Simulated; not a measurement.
# Ge6Ti10, PBE: a self-consistent calculation at fixed positions

Program: an electronic-structure code (development build), plane waves with its own PAW datasets. The cell is strained, with displaced atoms. It was generated, and needn't be a real material.

## Input

Lengths are in Å, energies in eV and positions fractional. Keys for the starting density, mixing and convergence are left out.

```yaml
crystal:
  lattice:
    - [3.667946, 6.363392, -0.067771]
    - [-3.772726, 6.423887, -0.036995]
    - [-0.021327, -0.041916, 5.087502]
  atoms:
    - { symbol: Ge, position: [0.603857, 0.397463, 0.254942] }
    - { symbol: Ge, position: [0.604048, 0.000264, 0.748608] }
    - { symbol: Ge, position: [0.996544, 0.601863, 0.251576] }
    - { symbol: Ge, position: [0.401553, 0.595493, 0.74884] }
    - { symbol: Ge, position: [0.393432, 0.002691, 0.257062] }
    - { symbol: Ge, position: [0.000299, 0.395917, 0.748491] }
    - { symbol: Ti, position: [0.332294, 0.336696, 0.999431] }
    - { symbol: Ti, position: [0.666582, 0.667461, 0.501946] }
    - { symbol: Ti, position: [0.671247, 0.664931, 0.009395] }
    - { symbol: Ti, position: [0.329924, 0.338991, 0.497623] }
    - { symbol: Ti, position: [0.228995, 0.767385, 0.245607] }
    - { symbol: Ti, position: [0.227335, 0.007452, 0.762193] }
    - { symbol: Ti, position: [0.003104, 0.232244, 0.251855] }
    - { symbol: Ti, position: [0.766984, 0.235021, 0.747002] }
    - { symbol: Ti, position: [0.769526, 0.998132, 0.255152] }
    - { symbol: Ti, position: [0.006801, 0.773782, 0.753231] }
kpoints:
  mp_grid: { grid: [3, 3, 4], shift: [0.5, 0.0, 0.5] }
magnetization:
  spin_polarized: false
scf:
  occupations: { method: fermi_dirac }
  lower_state_search: "off"
hamiltonian:
  pseudopotentials: { kind: paw }
  xc: pbe
basis:
  ecutwfc: 420
```

## Result

- Free energy: -50776.8081 eV per cell, -3173.5505 eV per atom (its zero depends on the PAW datasets)
- Energy extrapolated to zero smearing: -50776.5929 eV per cell
- Valence electrons: 204
- k-points at the start of the run: 18
- Spin: not polarised

Electrons near each atom are the smooth valence density's integral over a sphere (radii in Å: Ge 1.40, Ti 1.40). The spheres may overlap, only waves up to 11 Å⁻¹ are summed, and the values aren't ionic charges.

| Atom | Electrons |
|---|---|
| Ge 1 | 13.42 |
| Ge 2 | 13.37 |
| Ge 3 | 13.45 |
| Ge 4 | 13.42 |
| Ge 5 | 13.39 |
| Ge 6 | 13.44 |
| Ti 7 | 11.36 |
| Ti 8 | 11.37 |
| Ti 9 | 11.35 |
| Ti 10 | 11.38 |
| Ti 11 | 10.94 |
| Ti 12 | 10.95 |
| Ti 13 | 10.98 |
| Ti 14 | 10.98 |
| Ti 15 | 10.94 |
| Ti 16 | 10.93 |

Long-wave Fourier components of the smooth valence density, as its integral over the cell times exp(-iG·r), in electrons:

| h k l | d, Å | Re | Im |
|---|---|---|---|
| 0 1 0 | 6.477 | -11.3 | -1.01 |
| 1 1 0 | 6.392 | -10.0 | 0.02 |
| 1 0 0 | 6.385 | -9.32 | -0.16 |
| 0 0 1 | 5.087 | -0.75 | -0.58 |
| 1 1 -1 | 4.013 | 0.78 | -1.63 |
| 1 0 -1 | 4.009 | 0.64 | -0.97 |
| 0 1 -1 | 4.002 | -0.81 | 0.43 |
| 0 1 1 | 3.999 | 1.49 | 0.94 |
| 1 1 1 | 3.949 | -0.25 | 0.90 |
| 1 0 1 | 3.949 | 1.09 | -1.28 |
| 1 2 0 | 3.724 | -8.32 | 0.07 |
| 1 -1 0 | 3.720 | -5.03 | -0.46 |
| 2 1 0 | 3.672 | -6.74 | -0.88 |
| 0 2 0 | 3.238 | 2.70 | 0.62 |

This state isn't known to be the ground state.
